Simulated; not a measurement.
# K2Al2B2O8, a composed functional: a self-consistent calculation at fixed positions

Program: an electronic-structure code (development build), plane waves with its own PAW datasets. The cell is a known structure type with other elements put in, then strained and with its atoms displaced. It was generated, and needn't be a real material.

## Input

Lengths are in Å, energies in eV and positions fractional. Keys for the starting density, mixing and convergence are left out.

```yaml
crystal:
  lattice:
    - [5.235167, 0.043457, 0.053392]
    - [-2.579949, 4.386099, -0.049199]
    - [0.090036, -0.043817, 8.503856]
  atoms:
    - { symbol: K, position: [0.998997, 0.990423, 0.250869] }
    - { symbol: K, position: [0.000455, 0.001629, 0.744061] }
    - { symbol: Al, position: [0.342947, 0.656611, 0.06362] }
    - { symbol: Al, position: [0.655467, 0.352215, 0.556502] }
    - { symbol: B, position: [0.350332, 0.703479, 0.429023] }
    - { symbol: B, position: [0.673437, 0.327759, 0.951527] }
    - { symbol: O, position: [0.320392, 0.674263, 0.232423] }
    - { symbol: O, position: [0.657078, 0.319739, 0.75751] }
    - { symbol: O, position: [0.60457, 0.013681, 0.999124] }
    - { symbol: O, position: [0.61236, 0.623914, 0.492326] }
    - { symbol: O, position: [0.995631, 0.600702, 0.00502] }
    - { symbol: O, position: [0.395119, 0.005553, 0.49117] }
    - { symbol: O, position: [0.40249, 0.369771, 0.99625] }
    - { symbol: O, position: [0.012775, 0.411938, 0.505268] }
kpoints:
  mp_grid: { grid: [4, 4, 2], shift: [0.0, 0.0, 0.0] }
magnetization:
  spin_polarized: false
scf:
  occupations: { method: fermi_dirac, width: 0.0276 }
  lower_state_search: "off"
hamiltonian:
  pseudopotentials: { kind: paw }
  xc: { exchange: r2scan, correlation: pbesol }
basis:
  ecutwfc: 500
```

## Result

- Free energy: -9057.8875 eV per cell, -646.9920 eV per atom (its zero depends on the PAW datasets)
- Energy extrapolated to zero smearing: -9057.8749 eV per cell
- Valence electrons: 78
- k-points at the start of the run: 20
- Spin: not polarised

Electrons near each atom are the smooth valence density's integral over a sphere (radii in Å: K 1.40, Al 1.40, B 1.15, O 0.95). The spheres may overlap, only waves up to 11 Å⁻¹ are summed, and the values aren't ionic charges.

| Atom | Electrons |
|---|---|
| K 1 | 7.83 |
| K 2 | 7.82 |
| Al 3 | 6.07 |
| Al 4 | 5.21 |
| B 5 | 3.17 |
| B 6 | 3.70 |
| O 7 | 5.93 |
| O 8 | 5.73 |
| O 9 | 5.83 |
| O 10 | 5.82 |
| O 11 | 5.74 |
| O 12 | 5.87 |
| O 13 | 5.80 |
| O 14 | 5.67 |

Long-wave Fourier components of the smooth valence density, as its integral over the cell times exp(-iG·r), in electrons:

| h k l | d, Å | Re | Im |
|---|---|---|---|
| 0 0 1 | 8.502 | 0.67 | -0.85 |
| 1 0 0 | 4.534 | -1.55 | -0.15 |
| 1 -1 0 | 4.467 | -2.37 | -2.06 |
| 0 1 0 | 4.407 | 0.09 | 0.03 |
| 0 0 2 | 4.251 | 12.7 | 0.29 |
| 1 0 1 | 4.022 | -11.3 | 0.96 |
| 1 -1 1 | 3.993 | 8.20 | -1.21 |
| 1 0 -1 | 3.980 | 9.76 | 1.21 |
| 0 1 -1 | 3.930 | -12.3 | -2.76 |
| 1 -1 -1 | 3.917 | -10.6 | -2.59 |
| 0 1 1 | 3.896 | 11.2 | -2.74 |
| 1 0 2 | 3.121 | -13.7 | -1.38 |
| 1 -1 2 | 3.116 | -10.6 | -0.68 |
| 1 0 -2 | 3.082 | -11.3 | 2.73 |

This state isn't known to be the ground state.
